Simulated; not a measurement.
# Mn10Si6, PBE: a self-consistent calculation at fixed positions

Program: an electronic-structure code (development build), plane waves with its own PAW datasets. The cell matches entry 9013430 of the Crystallography Open Database, at 1.006 times its volume per atom.

## Input

Lengths are in Å, energies in eV and positions fractional. Keys for the starting density, mixing and convergence are left out.

```yaml
crystal:
  lattice:
    - [3.455342, 5.984824, 0.0]
    - [-3.455342, 5.984824, 0.0]
    - [0.0, 0.0, 4.816968]
  atoms:
    - { symbol: Mn, position: [0.33333, 0.33334, 0.0] }
    - { symbol: Mn, position: [0.66666, 0.66667, 0.5] }
    - { symbol: Mn, position: [0.66667, 0.66666, 0.0] }
    - { symbol: Mn, position: [0.33334, 0.33333, 0.5] }
    - { symbol: Mn, position: [0.23459, 0.76541, 0.25] }
    - { symbol: Mn, position: [0.23459, 0.0, 0.75] }
    - { symbol: Mn, position: [0.0, 0.23459, 0.25] }
    - { symbol: Mn, position: [0.76541, 0.23459, 0.75] }
    - { symbol: Mn, position: [0.76541, 0.0, 0.25] }
    - { symbol: Mn, position: [0.0, 0.76541, 0.75] }
    - { symbol: Si, position: [0.59779, 0.40221, 0.25] }
    - { symbol: Si, position: [0.59779, 0.0, 0.75] }
    - { symbol: Si, position: [0.0, 0.59779, 0.25] }
    - { symbol: Si, position: [0.40221, 0.59779, 0.75] }
    - { symbol: Si, position: [0.40221, 0.0, 0.25] }
    - { symbol: Si, position: [0.0, 0.40221, 0.75] }
kpoints:
  mp_grid: { grid: [3, 3, 4], shift: [0.0, 0.0, 0.0] }
magnetization:
  spin_polarized: false
scf:
  occupations: { method: fermi_dirac }
  lower_state_search: "off"
hamiltonian:
  pseudopotentials: { kind: paw }
  xc: pbe
basis:
  ecutwfc: 420
```

## Result

- Free energy: -42807.2712 eV per cell, -2675.4544 eV per atom (its zero depends on the PAW datasets)
- Energy extrapolated to zero smearing: -42806.8815 eV per cell
- Valence electrons: 174
- k-points at the start of the run: 9
- Spin: not polarised

Electrons near each atom are the smooth valence density's integral over a sphere (radii in Å: Mn 1.40, Si 1.40). The spheres may overlap, only waves up to 11 Å⁻¹ are summed, and the values aren't ionic charges.

| Atom | Electrons |
|---|---|
| Mn 1 | 15.17 |
| Mn 2 | 15.17 |
| Mn 3 | 15.17 |
| Mn 4 | 15.17 |
| Mn 5 | 14.61 |
| Mn 6 | 14.61 |
| Mn 7 | 14.61 |
| Mn 8 | 14.61 |
| Mn 9 | 14.61 |
| Mn 10 | 14.61 |
| Si 11 | 3.90 |
| Si 12 | 3.90 |
| Si 13 | 3.90 |
| Si 14 | 3.90 |
| Si 15 | 3.90 |
| Si 16 | 3.90 |

Long-wave Fourier components of the smooth valence density, as its integral over the cell times exp(-iG·r), in electrons:

| h k l | d, Å | Re | Im |
|---|---|---|---|
| 1 1 0 | 5.985 | 1.56 | 0.00 |
| 0 1 0 | 5.985 | 1.56 | 0.00 |
| 1 0 0 | 5.985 | 1.56 | 0.00 |
| 1 2 0 | 3.455 | 23.6 | 0.00 |
| 2 1 0 | 3.455 | 23.6 | 0.00 |
| 1 -1 0 | 3.455 | 23.6 | 0.00 |
| 2 2 0 | 2.992 | -37.3 | 0.00 |
| 0 2 0 | 2.992 | -37.3 | 0.00 |
| 2 0 0 | 2.992 | -37.3 | 0.00 |
| 1 2 1 | 2.808 | 32.1 | 0.00 |
| 1 2 -1 | 2.808 | -32.1 | 0.00 |
| 2 1 1 | 2.808 | -32.1 | 0.00 |
| 2 1 -1 | 2.808 | 32.1 | 0.00 |
| 1 -1 1 | 2.808 | 32.1 | 0.00 |

This state isn't known to be the ground state.
